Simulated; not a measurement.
# Na2As4In2Rb4, r2SCAN: a self-consistent calculation at fixed positions

Program: an electronic-structure code (development build), plane waves with its own PAW datasets. The cell is a known structure type with other elements put in, at an estimated volume, with no exact symmetry. It was generated, and needn't be a real material.

## Input

Lengths are in Å, energies in eV and positions fractional. Keys for the starting density, mixing and convergence are left out.

```yaml
crystal:
  lattice:
    - [0.01917139, -0.01960236, 6.89257283]
    - [6.76177499, -0.00805792, 0.01913755]
    - [3.36220479, 7.66665939, -3.45880923]
  atoms:
    - { symbol: Na, position: [0.19079, 0.065908, 0.947404] }
    - { symbol: Na, position: [0.735997, 0.028701, 0.987254] }
    - { symbol: As, position: [0.587231, 0.579222, 0.241762] }
    - { symbol: As, position: [0.372244, 0.39777, 0.776957] }
    - { symbol: As, position: [0.889142, 0.819644, 0.772231] }
    - { symbol: As, position: [0.058271, 0.170937, 0.173952] }
    - { symbol: In, position: [0.760368, 0.471276, 0.024047] }
    - { symbol: In, position: [0.227748, 0.516462, 0.047055] }
    - { symbol: Rb, position: [0.8262, 0.395189, 0.634937] }
    - { symbol: Rb, position: [0.17885, 0.517627, 0.411082] }
    - { symbol: Rb, position: [0.626429, 0.0872, 0.348395] }
    - { symbol: Rb, position: [0.325131, 0.933083, 0.647216] }
kpoints:
  mp_grid: { grid: [3, 3, 3], shift: [0.0, 0.0, 0.0] }
magnetization:
  spin_polarized: false
scf:
  occupations: { method: fermi_dirac }
  lower_state_search: "off"
hamiltonian:
  pseudopotentials: { kind: paw }
  xc: r2scan
basis:
  ecutwfc: 500
```

## Result

- Free energy: -46776.2846 eV per cell, -3898.0237 eV per atom (its zero depends on the PAW datasets)
- Energy extrapolated to zero smearing: -46776.2835 eV per cell
- Valence electrons: 140
- k-points at the start of the run: 14
- Spin: not polarised

Electrons near each atom are the smooth valence density's integral over a sphere (radii in Å: Na 1.40, As 1.40, In 1.40, Rb 1.40). The spheres may overlap, only waves up to 11 Å⁻¹ are summed, and the values aren't ionic charges.

| Atom | Electrons |
|---|---|
| Na 1 | 8.34 |
| Na 2 | 8.33 |
| As 3 | 14.08 |
| As 4 | 14.05 |
| As 5 | 14.00 |
| As 6 | 14.22 |
| In 7 | 11.44 |
| In 8 | 11.45 |
| Rb 9 | 7.52 |
| Rb 10 | 7.53 |
| Rb 11 | 7.52 |
| Rb 12 | 7.48 |

Long-wave Fourier components of the smooth valence density, as its integral over the cell times exp(-iG·r), in electrons:

| h k l | d, Å | Re | Im |
|---|---|---|---|
| 0 0 1 | 7.661 | 30.0 | 1.21 |
| 1 0 -1 | 6.299 | 4.31 | -2.86 |
| 1 0 0 | 6.272 | 4.63 | 0.40 |
| 0 1 0 | 6.191 | -17.4 | -11.3 |
| 0 1 1 | 6.181 | -11.5 | 1.14 |
| 1 1 0 | 4.840 | 4.91 | 0.98 |
| 1 -1 -1 | 4.813 | -1.55 | 0.22 |
| 1 0 -2 | 4.115 | 9.30 | 6.66 |
| 1 1 -1 | 4.103 | 29.1 | 3.61 |
| 1 0 1 | 4.092 | 12.9 | 4.20 |
| 1 1 1 | 4.082 | -21.5 | -9.41 |
| 0 1 -1 | 4.080 | 6.36 | -14.8 |
| 1 -1 -2 | 4.080 | -38.5 | -0.75 |
| 1 -1 0 | 4.071 | 24.8 | 6.21 |

This state isn't known to be the ground state.
